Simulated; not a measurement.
# Sr2Au4S4, PBE: a self-consistent calculation at fixed positions

Program: an electronic-structure code (development build), plane waves with its own PAW datasets. The cell is a known structure type with other elements put in, then strained and with its atoms displaced. It was generated, and needn't be a real material.

## Input

Lengths are in Å, energies in eV and positions fractional. Keys for the starting density, mixing and convergence are left out.

```yaml
crystal:
  lattice:
    - [0.027571, 6.170734, -0.037756]
    - [6.183053, 0.027571, 0.044585]
    - [3.0607, 3.136932, -6.19023]
  atoms:
    - { symbol: Sr, position: [0.372285, 0.63376, 0.778986] }
    - { symbol: Sr, position: [0.608031, 0.382431, 0.226616] }
    - { symbol: Au, position: [0.965588, 0.530383, 0.47697] }
    - { symbol: Au, position: [0.531631, 0.964703, 0.01373] }
    - { symbol: Au, position: [0.032881, 0.999277, 0.488236] }
    - { symbol: Au, position: [0.033592, 0.035494, 0.958073] }
    - { symbol: S, position: [0.085873, 0.36367, 0.279854] }
    - { symbol: S, position: [0.377157, 0.172748, 0.72438] }
    - { symbol: S, position: [0.811715, 0.543258, 0.793572] }
    - { symbol: S, position: [0.626712, 0.891015, 0.234613] }
kpoints:
  mp_grid: { grid: [4, 3, 3], shift: [0.5, 0.0, 0.0] }
magnetization:
  spin_polarized: false
scf:
  occupations: { method: fermi_dirac }
  lower_state_search: "off"
hamiltonian:
  pseudopotentials: { kind: paw }
  xc: pbe
basis:
  ecutwfc: 420
```

## Result

- Free energy: -63297.9688 eV per cell, -6329.7969 eV per atom (its zero depends on the PAW datasets)
- Energy extrapolated to zero smearing: -63297.9687 eV per cell
- Valence electrons: 120
- k-points at the start of the run: 18
- Spin: not polarised

Electrons near each atom are the smooth valence density's integral over a sphere (radii in Å: Sr 1.40, Au 1.40, S 1.32). The spheres may overlap, only waves up to 11 Å⁻¹ are summed, and the values aren't ionic charges.

| Atom | Electrons |
|---|---|
| Sr 1 | 8.00 |
| Sr 2 | 8.05 |
| Au 3 | 18.31 |
| Au 4 | 18.35 |
| Au 5 | 17.98 |
| Au 6 | 18.25 |
| S 7 | 6.16 |
| S 8 | 5.86 |
| S 9 | 5.55 |
| S 10 | 6.34 |

Long-wave Fourier components of the smooth valence density, as its integral over the cell times exp(-iG·r), in electrons:

| h k l | d, Å | Re | Im |
|---|---|---|---|
| 0 0 1 | 6.193 | 2.29 | -0.93 |
| 0 1 0 | 5.564 | 19.8 | 0.12 |
| 1 0 1 | 5.550 | -22.7 | 2.40 |
| 0 1 1 | 5.500 | 22.0 | 0.84 |
| 1 0 0 | 5.496 | 19.9 | 1.34 |
| 1 1 1 | 4.387 | 3.88 | 3.57 |
| 1 -1 0 | 4.348 | 2.43 | -2.65 |
| 1 -1 1 | 3.590 | 1.46 | 18.8 |
| 1 1 0 | 3.583 | -2.25 | -11.3 |
| 1 1 2 | 3.577 | 3.77 | -0.10 |
| 1 -1 -1 | 3.527 | -1.84 | 7.43 |
| 0 1 -1 | 3.457 | 27.3 | -2.34 |
| 1 0 2 | 3.451 | 33.9 | 16.3 |
| 1 0 -1 | 3.412 | -34.9 | 0.80 |

This state isn't known to be the ground state.
